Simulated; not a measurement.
# B2Ba2, a composed functional: a self-consistent calculation at fixed positions

Program: an electronic-structure code (development build), plane waves with its own PAW datasets. The cell is a known structure type with other elements put in, at an estimated volume. It was generated, and needn't be a real material.

## Input

Lengths are in Å, energies in eV and positions fractional. Keys for the starting density, mixing and convergence are left out.

```yaml
crystal:
  lattice:
    - [4.706861, 0.0, 0.0]
    - [2.35343, -5.602885, 0.0]
    - [0.0, 0.0, -3.820819]
  atoms:
    - { symbol: B, position: [0.558, 0.884, 0.25] }
    - { symbol: B, position: [0.442, 0.116, 0.75] }
    - { symbol: Ba, position: [0.858, 0.284, 0.25] }
    - { symbol: Ba, position: [0.142, 0.716, 0.75] }
kpoints:
  mp_grid: { grid: [3, 2, 3], shift: [0, 0, 0] }
magnetization:
  spin_polarized: false
scf:
  occupations: { method: gaussian, width: 0.0273 }
hamiltonian:
  pseudopotentials: { kind: paw }
  xc:
    exchange: pbe
    correlation: pbe
    exx: [{ coeff: 0.222, omega: 0.614 }, { coeff: 0.118 }]
basis:
  ecutwfc: 420
```

## Result

The hybrid ran on the mesh above. Its free energy and density were then corrected to a 4×3×5 mesh, by adding the change that a PBE run showed between the two meshes.

- Free energy: -12215.1338 eV per cell, -3053.7834 eV per atom (its zero depends on the PAW datasets)
- Valence electrons: 26
- k-points at the start of the run: 8
- Spin: not polarised

Electrons near each atom are the smooth valence density's integral over a sphere (radii in Å: B 1.15, Ba 1.40). The spheres may overlap, only waves up to 11 Å⁻¹ are summed, and the values aren't ionic charges.

| Atom | Electrons |
|---|---|
| B 1 | 2.28 |
| B 2 | 2.28 |
| Ba 3 | 7.42 |
| Ba 4 | 7.42 |

Long-wave Fourier components of the smooth valence density, as its integral over the cell times exp(-iG·r), in electrons:

| h k l | d, Å | Re | Im |
|---|---|---|---|
| 0 1 0 | 5.603 | 0.84 | 0.00 |
| 1 0 0 | 4.340 | 3.08 | 0.00 |
| 1 1 0 | 4.340 | 3.07 | 0.00 |
| 0 1 1 | 3.157 | -5.28 | 0.00 |
| 0 1 -1 | 3.157 | 5.28 | 0.00 |
| 1 2 0 | 2.926 | -6.82 | 0.00 |
| 1 -1 0 | 2.926 | -6.81 | 0.00 |
| 1 0 1 | 2.868 | 5.88 | 0.00 |
| 1 0 -1 | 2.868 | -5.88 | 0.00 |
| 1 1 1 | 2.868 | -5.88 | 0.00 |
| 1 1 -1 | 2.868 | 5.88 | 0.00 |
| 0 2 0 | 2.801 | -5.43 | 0.00 |
| 2 1 0 | 2.353 | 4.99 | 0.00 |
| 1 2 1 | 2.323 | -2.72 | 0.00 |

This state isn't known to be the ground state.
